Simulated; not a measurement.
# O16Cd4Sn2Ca2S2, r2SCAN: a self-consistent calculation at fixed positions

Program: an electronic-structure code (development build), plane waves with its own PAW datasets. The cell is a stack of two films. It was generated, and needn't be a real material.

## Input

Lengths are in Å, energies in eV and positions fractional. Keys for the starting density, mixing and convergence are left out.

```yaml
crystal:
  lattice:
    - [9.25786, 0.215472, 0.089793]
    - [-0.269619, -5.161523, 0.056122]
    - [0.077221, -0.088683, 7.77948]
  atoms:
    - { symbol: O, position: [0.363737, 0.300719, 0.123191] }
    - { symbol: O, position: [0.730996, 0.557263, 0.117788] }
    - { symbol: O, position: [0.234338, 0.796823, 0.125579] }
    - { symbol: O, position: [0.857928, 0.057064, 0.133163] }
    - { symbol: Cd, position: [0.369643, 0.001797, 0.365228] }
    - { symbol: Cd, position: [0.74118, 0.857864, 0.356667] }
    - { symbol: Cd, position: [0.227382, 0.493012, 0.357469] }
    - { symbol: Cd, position: [0.867323, 0.391627, 0.373572] }
    - { symbol: Sn, position: [0.043411, 0.910114, 0.110784] }
    - { symbol: Sn, position: [0.551003, 0.440429, 0.129498] }
    - { symbol: O, position: [0.090024, 0.13809, 0.349112] }
    - { symbol: O, position: [0.012065, 0.727328, 0.3651] }
    - { symbol: O, position: [0.496508, 0.632993, 0.370486] }
    - { symbol: O, position: [0.583741, 0.207227, 0.366462] }
    - { symbol: Ca, position: [0.906276, 0.289044, 0.844341] }
    - { symbol: Ca, position: [0.352003, 0.629881, 0.743293] }
    - { symbol: S, position: [0.506724, 0.082918, 0.957592] }
    - { symbol: S, position: [0.756127, 0.848331, 0.623535] }
    - { symbol: O, position: [0.212664, 0.851691, 0.539702] }
    - { symbol: O, position: [0.412651, 0.136619, 0.818154] }
    - { symbol: O, position: [0.854266, 0.782225, 0.750018] }
    - { symbol: O, position: [0.756262, 0.135026, 0.594604] }
    - { symbol: O, position: [0.661795, 0.231983, 0.943954] }
    - { symbol: O, position: [0.112395, 0.264853, 0.675064] }
    - { symbol: O, position: [0.58729, 0.682314, 0.630977] }
    - { symbol: O, position: [0.139167, 0.64412, 0.892751] }
kpoints:
  mp_grid: { grid: [2, 4, 3], shift: [0.0, 0.0, 0.0] }
magnetization:
  spin_polarized: false
scf:
  occupations: { method: fermi_dirac }
  lower_state_search: "off"
hamiltonian:
  pseudopotentials: { kind: paw }
  xc: r2scan
basis:
  ecutwfc: 500
```

## Result

- Free energy: -59677.1995 eV per cell, -2295.2769 eV per atom (its zero depends on the PAW datasets)
- Energy extrapolated to zero smearing: -59676.9991 eV per cell
- Valence electrons: 236
- k-points at the start of the run: 14
- Spin: not polarised

Electrons near each atom are the smooth valence density's integral over a sphere (radii in Å: O 0.95, Cd 1.40, Sn 1.40, Ca 1.40, S 1.32). The spheres may overlap, only waves up to 11 Å⁻¹ are summed, and the values aren't ionic charges.

| Atom | Electrons |
|---|---|
| O 1 | 5.69 |
| O 2 | 5.82 |
| O 3 | 5.61 |
| O 4 | 5.67 |
| Cd 5 | 18.83 |
| Cd 6 | 19.07 |
| Cd 7 | 18.67 |
| Cd 8 | 18.63 |
| Sn 9 | 12.57 |
| Sn 10 | 13.52 |
| O 11 | 5.49 |
| O 12 | 5.56 |
| O 13 | 5.53 |
| O 14 | 5.56 |
| Ca 15 | 8.39 |
| Ca 16 | 8.41 |
| S 17 | 7.47 |
| S 18 | 8.69 |
| O 19 | 5.47 |
| O 20 | 5.94 |
| O 21 | 6.01 |
| O 22 | 5.96 |
| O 23 | 5.85 |
| O 24 | 5.33 |
| O 25 | 5.65 |
| O 26 | 5.39 |

Long-wave Fourier components of the smooth valence density, as its integral over the cell times exp(-iG·r), in electrons:

| h k l | d, Å | Re | Im |
|---|---|---|---|
| 1 0 0 | 9.232 | -1.43 | 4.97 |
| 0 0 1 | 7.777 | -28.0 | -55.6 |
| 1 0 1 | 6.011 | -4.51 | 0.54 |
| 1 0 -1 | 5.887 | -0.69 | -0.99 |
| 0 1 0 | 5.153 | 1.94 | 3.15 |
| 1 -1 0 | 4.652 | -6.75 | 0.36 |
| 2 0 0 | 4.616 | -22.8 | 14.1 |
| 1 1 0 | 4.361 | 7.61 | 7.99 |
| 0 1 1 | 4.342 | -1.20 | -10.9 |
| 0 1 -1 | 4.250 | -3.72 | -12.8 |
| 1 -1 -1 | 4.011 | 22.6 | -18.7 |
| 2 0 1 | 4.007 | 27.0 | -1.63 |
| 1 -1 1 | 3.974 | -6.17 | -31.7 |
| 2 0 -1 | 3.933 | 24.6 | -18.2 |

This state isn't known to be the ground state.
